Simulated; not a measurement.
# AgGa2Si2, PBE with spin-orbit coupling: a self-consistent calculation at fixed positions

Program: an electronic-structure code (development build), plane waves with its own PAW datasets. The cell is a crystal's, with a point defect. It was generated, and needn't be a real material.

## Input

Lengths are in Å, energies in eV and positions fractional. Keys for the starting density, mixing and convergence are left out.

```yaml
crystal:
  lattice:
    - [3.225506, 0.023437, 0.032071]
    - [0.023437, 3.249917, -0.018638]
    - [0.080865, -0.046995, 8.252443]
  atoms:
    - { symbol: Ag, position: [0.235379, 0.257504, 0.266187] }
    - { symbol: Ga, position: [0.257065, 0.251576, 0.915126] }
    - { symbol: Ga, position: [0.736698, 0.776106, 0.08403] }
    - { symbol: Si, position: [0.762957, 0.781485, 0.423026] }
    - { symbol: Si, position: [0.282109, 0.214556, 0.581057] }
kpoints:
  mp_grid: { grid: [6, 6, 2], shift: [0.0, 0.5, 0.0] }
magnetization:
  noncollinear: true
  spin_orbit: true
scf:
  occupations: { method: cold, width: 0.0271 }
hamiltonian:
  pseudopotentials: { kind: paw_fr }
  xc: pbe
basis:
  ecutwfc: 420
```

## Result

- Free energy: -16428.6403 eV per cell, -3285.7281 eV per atom (its zero depends on the PAW datasets)
- Energy extrapolated to zero smearing: -16428.6403 eV per cell
- Valence electrons: 53
- k-points at the start of the run: 36
- Spin: spinor wavefunctions, with every site's spin moment under 0.01 μB

Electrons near each atom are the smooth valence density's integral over a sphere (radii in Å: Ag 1.40, Ga 1.40, Si 1.40). The spheres may overlap, only waves up to 11 Å⁻¹ are summed, and the values aren't ionic charges.

| Atom | Electrons |
|---|---|
| Ag 1 | 18.42 |
| Ga 2 | 11.98 |
| Ga 3 | 12.20 |
| Si 4 | 3.49 |
| Si 5 | 3.23 |

Long-wave Fourier components of the smooth valence density, as its integral over the cell times exp(-iG·r), in electrons:

| h k l | d, Å | Re | Im |
|---|---|---|---|
| 0 0 1 | 8.251 | 13.3 | -17.6 |
| 0 0 2 | 4.125 | -2.25 | 3.04 |
| 0 1 0 | 3.249 | 1.40 | -13.4 |
| 1 0 0 | 3.225 | -0.14 | -13.1 |
| 0 1 -1 | 3.035 | 3.32 | 1.38 |
| 1 0 1 | 3.024 | -3.38 | 0.13 |
| 0 1 1 | 3.011 | -1.61 | 0.98 |
| 1 0 -1 | 2.983 | 1.35 | 2.35 |
| 0 0 3 | 2.750 | 3.02 | 11.2 |
| 0 1 -2 | 2.567 | -14.3 | 12.2 |
| 1 0 2 | 2.566 | 14.1 | 11.5 |
| 0 1 2 | 2.538 | 16.8 | 9.41 |
| 1 0 -2 | 2.517 | -17.1 | 10.1 |
| 1 1 0 | 2.306 | -25.9 | 0.67 |

This state isn't known to be the ground state.
